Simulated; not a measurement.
# O6WBa2Ni, PBE: a self-consistent calculation at fixed positions

Program: an electronic-structure code (development build), plane waves with its own PAW datasets. The cell is strained, with displaced atoms. It was generated, and needn't be a real material.

## Input

Lengths are in Å, energies in eV and positions fractional. Keys for the starting density, mixing and convergence are left out.

```yaml
crystal:
  lattice:
    - [0.004072, 4.006434, 4.008471]
    - [4.008195, 0.001245, 4.011298]
    - [4.007579, 4.008645, 0.001861]
  atoms:
    - { symbol: O, position: [0.754599, 0.25493, 0.237787] }
    - { symbol: O, position: [0.211061, 0.777638, 0.236498] }
    - { symbol: O, position: [0.206701, 0.781799, 0.770802] }
    - { symbol: O, position: [0.763036, 0.265634, 0.737999] }
    - { symbol: O, position: [0.245182, 0.217859, 0.789721] }
    - { symbol: O, position: [0.812271, 0.726881, 0.228464] }
    - { symbol: W, position: [0.989994, 0.01681, 0.013737] }
    - { symbol: Ba, position: [0.24422, 0.22108, 0.287558] }
    - { symbol: Ba, position: [0.773184, 0.745276, 0.73222] }
    - { symbol: Ni, position: [0.495148, 0.494943, 0.509761] }
kpoints:
  mp_grid: { grid: [4, 4, 4], shift: [0.0, 0.0, 0.0] }
magnetization:
  spin_polarized: false
scf:
  occupations: { method: fermi_dirac }
  lower_state_search: "off"
hamiltonian:
  pseudopotentials: { kind: paw }
  xc: pbe
basis:
  ecutwfc: 420
```

## Result

- Free energy: -31534.1744 eV per cell, -3153.4174 eV per atom (its zero depends on the PAW datasets)
- Energy extrapolated to zero smearing: -31534.0782 eV per cell
- Valence electrons: 88
- k-points at the start of the run: 36
- Spin: not polarised

Electrons near each atom are the smooth valence density's integral over a sphere (radii in Å: O 0.95, W 1.40, Ba 1.40, Ni 1.38). The spheres may overlap, only waves up to 11 Å⁻¹ are summed, and the values aren't ionic charges.

| Atom | Electrons |
|---|---|
| O 1 | 5.79 |
| O 2 | 5.84 |
| O 3 | 5.75 |
| O 4 | 5.71 |
| O 5 | 5.80 |
| O 6 | 5.74 |
| W 7 | 14.08 |
| Ba 8 | 7.44 |
| Ba 9 | 7.43 |
| Ni 10 | 17.50 |

Long-wave Fourier components of the smooth valence density, as its integral over the cell times exp(-iG·r), in electrons:

| h k l | d, Å | Re | Im |
|---|---|---|---|
| 1 1 1 | 4.630 | -3.24 | -1.20 |
| 0 1 0 | 4.628 | -3.07 | -1.53 |
| 0 0 1 | 4.627 | -4.43 | 0.13 |
| 1 0 0 | 4.624 | 1.14 | 0.04 |
| 1 1 0 | 4.009 | 24.4 | -0.43 |
| 1 0 1 | 4.007 | 24.1 | -2.56 |
| 0 1 1 | 4.006 | 24.0 | -0.61 |
| 1 2 1 | 2.835 | 17.2 | -1.30 |
| 0 1 -1 | 2.834 | 17.6 | 1.25 |
| 1 1 2 | 2.834 | 17.1 | -4.23 |
| 2 1 1 | 2.834 | 18.1 | 1.57 |
| 1 0 -1 | 2.832 | 18.0 | 1.99 |
| 1 -1 0 | 2.832 | 17.3 | -6.69 |
| 2 2 1 | 2.418 | -6.43 | -1.61 |

This state isn't known to be the ground state.
